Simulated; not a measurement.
# Fe2C2O6, r2SCAN: a self-consistent calculation at fixed positions

Program: an electronic-structure code (development build), plane waves with its own PAW datasets. The cell is strained, with displaced atoms. It was generated, and needn't be a real material.

## Input

Lengths are in Å, energies in eV and positions fractional. Keys for the starting density, mixing and convergence are left out.

```yaml
crystal:
  lattice:
    - [4.576309, -0.04448, 0.0473]
    - [-2.326676, 4.03132, -0.074288]
    - [-2.254626, 1.30128, 4.475737]
  atoms:
    - { symbol: Fe, position: [0.985972, 0.940703, 0.017181] }
    - { symbol: Fe, position: [0.500037, 0.491125, 0.519217] }
    - { symbol: C, position: [0.250475, 0.701669, 0.777424] }
    - { symbol: C, position: [0.728275, 0.258395, 0.265294] }
    - { symbol: O, position: [0.543369, 0.715734, 0.782182] }
    - { symbol: O, position: [0.24086, 0.029431, 0.746724] }
    - { symbol: O, position: [0.97543, 0.458603, 0.761273] }
    - { symbol: O, position: [0.466221, 0.214247, 0.280004] }
    - { symbol: O, position: [0.740485, 0.969897, 0.217764] }
    - { symbol: O, position: [0.00308, 0.51935, 0.230816] }
kpoints:
  mp_grid: { grid: [5, 5, 4], shift: [0.0, 0.5, 0.5] }
magnetization:
  spin_polarized: false
scf:
  occupations: { method: fermi_dirac }
  lower_state_search: "off"
hamiltonian:
  pseudopotentials: { kind: paw }
  xc: r2scan
basis:
  ecutwfc: 500
```

## Result

- Free energy: -12880.0935 eV per cell, -1288.0094 eV per atom (its zero depends on the PAW datasets)
- Energy extrapolated to zero smearing: -12880.0923 eV per cell
- Valence electrons: 76
- k-points at the start of the run: 50
- Spin: not polarised

Electrons near each atom are the smooth valence density's integral over a sphere (radii in Å: Fe 1.40, C 1.06, O 0.95). The spheres may overlap, only waves up to 11 Å⁻¹ are summed, and the values aren't ionic charges.

| Atom | Electrons |
|---|---|
| Fe 1 | 16.64 |
| Fe 2 | 15.97 |
| C 3 | 5.75 |
| C 4 | 6.22 |
| O 5 | 6.06 |
| O 6 | 5.82 |
| O 7 | 6.14 |
| O 8 | 6.24 |
| O 9 | 5.82 |
| O 10 | 6.13 |

Long-wave Fourier components of the smooth valence density, as its integral over the cell times exp(-iG·r), in electrons:

| h k l | d, Å | Re | Im |
|---|---|---|---|
| 0 0 1 | 4.514 | 2.27 | 0.24 |
| 0 1 0 | 3.869 | -1.52 | 3.24 |
| 1 -1 -1 | 3.810 | 0.89 | -3.00 |
| 1 0 0 | 3.789 | -0.15 | 2.10 |
| 1 -1 0 | 3.494 | 14.0 | -4.31 |
| 0 1 1 | 3.412 | 13.4 | 2.57 |
| 1 0 -1 | 3.399 | 13.8 | 3.90 |
| 0 1 -1 | 2.619 | 27.2 | 10.8 |
| 1 0 1 | 2.575 | 29.9 | 0.11 |
| 1 -1 -2 | 2.548 | 26.8 | 1.67 |
| 1 -2 -1 | 2.326 | 11.0 | -4.14 |
| 1 1 0 | 2.288 | 10.9 | 4.04 |
| 2 -1 -1 | 2.288 | 12.8 | 0.70 |
| 1 -1 1 | 2.276 | -2.10 | 2.33 |

This state isn't known to be the ground state.
